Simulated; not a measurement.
# TiS2, a composed functional: a self-consistent calculation at fixed positions

Program: an electronic-structure code (development build), plane waves with its own PAW datasets. The cell is strained, with displaced atoms. It was generated, and needn't be a real material.

## Input

Lengths are in Å, energies in eV and positions fractional. Keys for the starting density, mixing and convergence are left out.

```yaml
crystal:
  lattice:
    - [3.044109, 1.777162, 0.014464]
    - [2.994905, -1.692292, -0.042247]
    - [1.16888, -0.17915, -11.844818]
  atoms:
    - { symbol: Ti, position: [0.991381, 0.002385, 0.995696] }
    - { symbol: S, position: [0.690225, 0.688685, 0.877333] }
    - { symbol: S, position: [0.316624, 0.30586, 0.123565] }
kpoints:
  mp_grid: { grid: [6, 6, 2], shift: [0.5, 0.5, 0.0] }
magnetization:
  spin_polarized: false
scf:
  occupations: { method: fermi_dirac }
  lower_state_search: "off"
hamiltonian:
  pseudopotentials: { kind: paw }
  xc:
    exchange: { pbe: { weight: 1.0, kappa: 0.929, mu: 0.1022 } }
    correlation: pbe
basis:
  ecutwfc: 420
```

## Result

- Free energy: -4222.6973 eV per cell, -1407.5658 eV per atom (its zero depends on the PAW datasets)
- Energy extrapolated to zero smearing: -4222.6916 eV per cell
- Valence electrons: 24
- k-points at the start of the run: 36
- Spin: not polarised

Electrons near each atom are the smooth valence density's integral over a sphere (radii in Å: Ti 1.40, S 1.32). The spheres may overlap, only waves up to 11 Å⁻¹ are summed, and the values aren't ionic charges.

| Atom | Electrons |
|---|---|
| Ti 1 | 10.93 |
| S 2 | 5.31 |
| S 3 | 5.23 |

Long-wave Fourier components of the smooth valence density, as its integral over the cell times exp(-iG·r), in electrons:

| h k l | d, Å | Re | Im |
|---|---|---|---|
| 0 0 1 | 11.835 | 19.6 | 0.28 |
| 0 0 2 | 5.917 | 10.4 | 0.54 |
| 0 0 3 | 3.945 | 3.61 | 0.74 |
| 1 0 0 | 3.044 | 5.19 | 0.46 |
| 1 1 0 | 3.002 | 3.44 | 0.30 |
| 1 1 1 | 2.985 | 6.94 | 0.47 |
| 1 0 1 | 2.965 | 2.42 | 0.71 |
| 0 1 0 | 2.962 | 5.25 | -0.13 |
| 0 0 4 | 2.959 | 2.03 | 0.82 |
| 1 0 -1 | 2.932 | 8.84 | 0.17 |
| 0 1 1 | 2.929 | 2.52 | 0.02 |
| 1 1 -1 | 2.841 | 2.17 | 0.10 |
| 0 1 -1 | 2.822 | 8.55 | -0.24 |
| 1 1 2 | 2.797 | 9.76 | 0.59 |

This state isn't known to be the ground state.
